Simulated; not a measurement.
# Pb2Cr4O8, PBE +U: a self-consistent calculation at fixed positions

Program: an electronic-structure code (development build), plane waves with its own PAW datasets. The cell is a known structure type with other elements put in, at an estimated volume. It was generated, and needn't be a real material.

## Input

Lengths are in Å, energies in eV and positions fractional. Keys for the starting density, mixing and convergence are left out.

```yaml
crystal:
  lattice:
    - [-8.1632561, 0.0, 0.0]
    - [0.0, 0.0, 4.96935189]
    - [0.0, 4.48574483, 2.48467644]
  atoms:
    - { symbol: Pb, position: [0.75, 0.9697, 0.0564] }
    - { symbol: Pb, position: [0.25, 0.0261, 0.9436] }
    - { symbol: Cr, position: [0.9476, 0.2871, 0.3452], spin: 3.0 }
    - { symbol: Cr, position: [0.0524, 0.6323, 0.6548], spin: 3.0 }
    - { symbol: Cr, position: [0.5524, 0.2871, 0.3452], spin: 3.0 }
    - { symbol: Cr, position: [0.4476, 0.6323, 0.6548], spin: 3.0 }
    - { symbol: O, position: [0.9405, 0.631, 0.3652] }
    - { symbol: O, position: [0.0595, 0.9962, 0.6348] }
    - { symbol: O, position: [0.5595, 0.631, 0.3652] }
    - { symbol: O, position: [0.4405, 0.9962, 0.6348] }
    - { symbol: O, position: [0.0, 0.3257, 0.0] }
    - { symbol: O, position: [0.5, 0.3257, 0.0] }
    - { symbol: O, position: [0.75, 0.1309, 0.3812] }
    - { symbol: O, position: [0.25, 0.5121, 0.6188] }
kpoints:
  mp_grid: { grid: [3, 4, 4], shift: [0.0, 0.0, 0.5] }
magnetization:
  spin_polarized: true
scf:
  occupations: { method: gaussian, width: 0.0649 }
hamiltonian:
  pseudopotentials: { kind: paw }
  xc: pbe
  hubbard:
    projectors: all-electron-ortho-atomic
    sites: [{ species: Cr, l: d, u_eff: 3.85 }]
basis:
  ecutwfc: 420
```

## Result

- Free energy: -41848.3922 eV per cell, -2989.1709 eV per atom (its zero depends on the PAW datasets)
- Energy extrapolated to zero smearing: -41848.3914 eV per cell
- Valence electrons: 132
- k-points at the start of the run: 12
- Spin: collinear
- Total spin moment of the cell: about 12.0 μB

Electrons near each atom are the smooth valence density's integral over a sphere (radii in Å: Pb 1.40, Cr 1.40, O 0.95). The spheres may overlap, only waves up to 11 Å⁻¹ are summed, and the values aren't ionic charges. The spin moments are the program's own, from other spheres that don't overlap.

| Atom | Electrons | Spin moment, μB |
|---|---|---|
| Pb 1 | 12.06 | 0.01 |
| Pb 2 | 12.06 | 0.01 |
| Cr 3 | 15.55 | 2.17 |
| Cr 4 | 15.55 | 2.17 |
| Cr 5 | 15.55 | 2.17 |
| Cr 6 | 15.55 | 2.17 |
| O 7 | 5.88 | -0.04 |
| O 8 | 5.88 | -0.04 |
| O 9 | 5.88 | -0.04 |
| O 10 | 5.88 | -0.04 |
| O 11 | 5.87 | -0.04 |
| O 12 | 5.87 | -0.04 |
| O 13 | 5.90 | -0.02 |
| O 14 | 5.90 | -0.02 |

Long-wave Fourier components of the smooth valence density, as its integral over the cell times exp(-iG·r), in electrons:

| h k l | d, Å | Re | Im |
|---|---|---|---|
| 0 0 1 | 4.486 | -17.6 | 0.00 |
| 0 1 0 | 4.347 | -3.67 | -9.83 |
| 0 1 1 | 4.347 | -3.67 | -9.83 |
| 2 0 0 | 4.082 | 30.5 | 0.00 |
| 1 0 1 | 3.931 | 30.5 | 0.00 |
| 1 0 -1 | 3.931 | -30.5 | 0.00 |
| 1 1 0 | 3.837 | 10.1 | 5.29 |
| 1 1 1 | 3.837 | -10.1 | -5.29 |
| 1 -1 0 | 3.837 | -10.1 | 5.29 |
| 1 -1 -1 | 3.837 | 10.1 | -5.29 |
| 2 0 1 | 3.019 | -23.8 | 0.00 |
| 2 0 -1 | 3.019 | -23.8 | 0.00 |
| 2 1 0 | 2.976 | -28.5 | -3.71 |
| 2 1 1 | 2.976 | -28.5 | -3.71 |

This state isn't known to be the ground state.
